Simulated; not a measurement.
# Cu5Cd, PBE: a self-consistent calculation at fixed positions

Program: an electronic-structure code (development build), plane waves with its own PAW datasets. The cell is a slab in vacuum. It was generated, and needn't be a real material.

## Input

Lengths are in Å, energies in eV and positions fractional. Keys for the starting density, mixing and convergence are left out.

```yaml
crystal:
  lattice:
    - [5.256354, 0.0, 0.0]
    - [-2.571506, 4.168445, 0.0]
    - [0.0, 0.0, 19.32492425]
  atoms:
    - { symbol: Cu, position: [0.846885, 0.725668, 0.45990162] }
    - { symbol: Cu, position: [0.285726, 0.150035, 0.43984649] }
    - { symbol: Cu, position: [0.313337, 0.707058, 0.44571429] }
    - { symbol: Cu, position: [0.087013, 0.774203, 0.55410489] }
    - { symbol: Cd, position: [0.832702, 0.206578, 0.51530452] }
    - { symbol: Cu, position: [0.425562, 0.479705, 0.56015352] }
kpoints:
  mp_grid: { grid: [4, 4, 1], shift: [0.5, 0.0, 0.0] }
magnetization:
  spin_polarized: false
scf:
  occupations: { method: fermi_dirac }
  lower_state_search: "off"
hamiltonian:
  pseudopotentials: { kind: paw }
  xc: pbe
efield:
  axis: 3
  dipole_correction: true
  amplitude: -0.154
basis:
  ecutwfc: 420
```

## Result

- Free energy: -41375.7827 eV per cell, -6895.9638 eV per atom (its zero depends on the PAW datasets)
- Energy extrapolated to zero smearing: -41375.7512 eV per cell
- Valence electrons: 115
- k-points at the start of the run: 8
- Spin: not polarised

Electrons near each atom are the smooth valence density's integral over a sphere (radii in Å: Cu 1.40, Cd 1.40). The spheres may overlap, only waves up to 11 Å⁻¹ are summed, and the values aren't ionic charges.

| Atom | Electrons |
|---|---|
| Cu 1 | 18.79 |
| Cu 2 | 18.58 |
| Cu 3 | 18.51 |
| Cu 4 | 18.53 |
| Cd 5 | 18.78 |
| Cu 6 | 18.17 |

Long-wave Fourier components of the smooth valence density, as its integral over the cell times exp(-iG·r), in electrons:

| h k l | d, Å | Re | Im |
|---|---|---|---|
| 0 0 1 | 19.325 | -109 | -2.81 |
| 0 0 2 | 9.662 | 90.4 | 5.26 |
| 0 0 3 | 6.442 | -63.9 | -7.07 |
| 0 0 4 | 4.831 | 33.9 | 8.02 |
| 1 0 0 | 4.474 | 6.96 | -19.8 |
| 1 -1 0 | 4.419 | 7.66 | -11.8 |
| 1 0 1 | 4.358 | -10.8 | 18.4 |
| 1 0 -1 | 4.358 | -3.99 | 16.1 |
| 1 -1 1 | 4.308 | -8.66 | 10.6 |
| 1 -1 -1 | 4.308 | -4.50 | 10.9 |
| 0 1 0 | 4.168 | -6.65 | 17.4 |
| 0 1 1 | 4.075 | 7.28 | -22.4 |
| 0 1 -1 | 4.075 | 4.72 | -10.0 |
| 1 0 2 | 4.060 | 14.8 | -12.2 |

This state isn't known to be the ground state.
